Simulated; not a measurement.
# Os2Be6, a composed functional: a self-consistent calculation at fixed positions

Program: an electronic-structure code (development build), plane waves with its own PAW datasets. The cell is a known structure type with other elements put in, at an estimated volume. It was generated, and needn't be a real material.

## Input

Lengths are in Å, energies in eV and positions fractional. Keys for the starting density, mixing and convergence are left out.

```yaml
crystal:
  lattice:
    - [4.342749, 0.0, 0.0]
    - [0.0, 4.342749, 0.0]
    - [0.0, 0.0, 4.342749]
  atoms:
    - { symbol: Os, position: [0.0, 0.0, 0.0] }
    - { symbol: Os, position: [0.5, 0.5, 0.5] }
    - { symbol: Be, position: [0.25, 0.0, 0.5] }
    - { symbol: Be, position: [0.5, 0.75, 0.0] }
    - { symbol: Be, position: [0.75, 0.0, 0.5] }
    - { symbol: Be, position: [0.5, 0.25, 0.0] }
    - { symbol: Be, position: [0.0, 0.5, 0.75] }
    - { symbol: Be, position: [0.0, 0.5, 0.25] }
kpoints:
  mp_grid: { grid: [3, 3, 3], shift: [0, 0, 0] }
magnetization:
  spin_polarized: false
scf:
  occupations: { method: fermi_dirac, width: 0.0147 }
hamiltonian:
  pseudopotentials: { kind: paw }
  xc:
    exchange: pbe
    correlation: pbe
    exx: [{ coeff: 0.375, omega: 0.552 }, { coeff: 0.089 }]
basis:
  ecutwfc: 420
```

## Result

The hybrid ran on the mesh above. Its free energy and density were then corrected to a 4×4×4 mesh, by adding the change that a PBE run showed between the two meshes.

- Free energy: -23327.9515 eV per cell, -2915.9939 eV per atom (its zero depends on the PAW datasets)
- Valence electrons: 44
- k-points at the start of the run: 4
- Spin: not polarised

Electrons near each atom are the smooth valence density's integral over a sphere (radii in Å: Os 1.40, Be 1.31). The spheres may overlap, only waves up to 11 Å⁻¹ are summed, and the values aren't ionic charges.

| Atom | Electrons |
|---|---|
| Os 1 | 15.17 |
| Os 2 | 15.17 |
| Be 3 | 2.28 |
| Be 4 | 2.28 |
| Be 5 | 2.28 |
| Be 6 | 2.28 |
| Be 7 | 2.28 |
| Be 8 | 2.28 |

Long-wave Fourier components of the smooth valence density, as its integral over the cell times exp(-iG·r), in electrons:

| h k l | d, Å | Re | Im |
|---|---|---|---|
| 0 1 1 | 3.071 | 17.5 | 0.00 |
| 0 1 -1 | 3.071 | 17.5 | 0.00 |
| 1 0 1 | 3.071 | 17.5 | 0.00 |
| 1 0 -1 | 3.071 | 17.5 | 0.00 |
| 1 1 0 | 3.071 | 17.5 | 0.00 |
| 1 -1 0 | 3.071 | 17.5 | 0.00 |
| 0 0 2 | 2.171 | 11.9 | 0.00 |
| 0 2 0 | 2.171 | 11.9 | 0.00 |
| 2 0 0 | 2.171 | 11.9 | 0.00 |
| 0 1 2 | 1.942 | 0.06 | 0.00 |
| 0 1 -2 | 1.942 | 0.06 | 0.00 |
| 0 2 1 | 1.942 | -0.06 | 0.00 |
| 0 2 -1 | 1.942 | -0.06 | 0.00 |
| 1 0 2 | 1.942 | -0.06 | 0.00 |

This state isn't known to be the ground state.
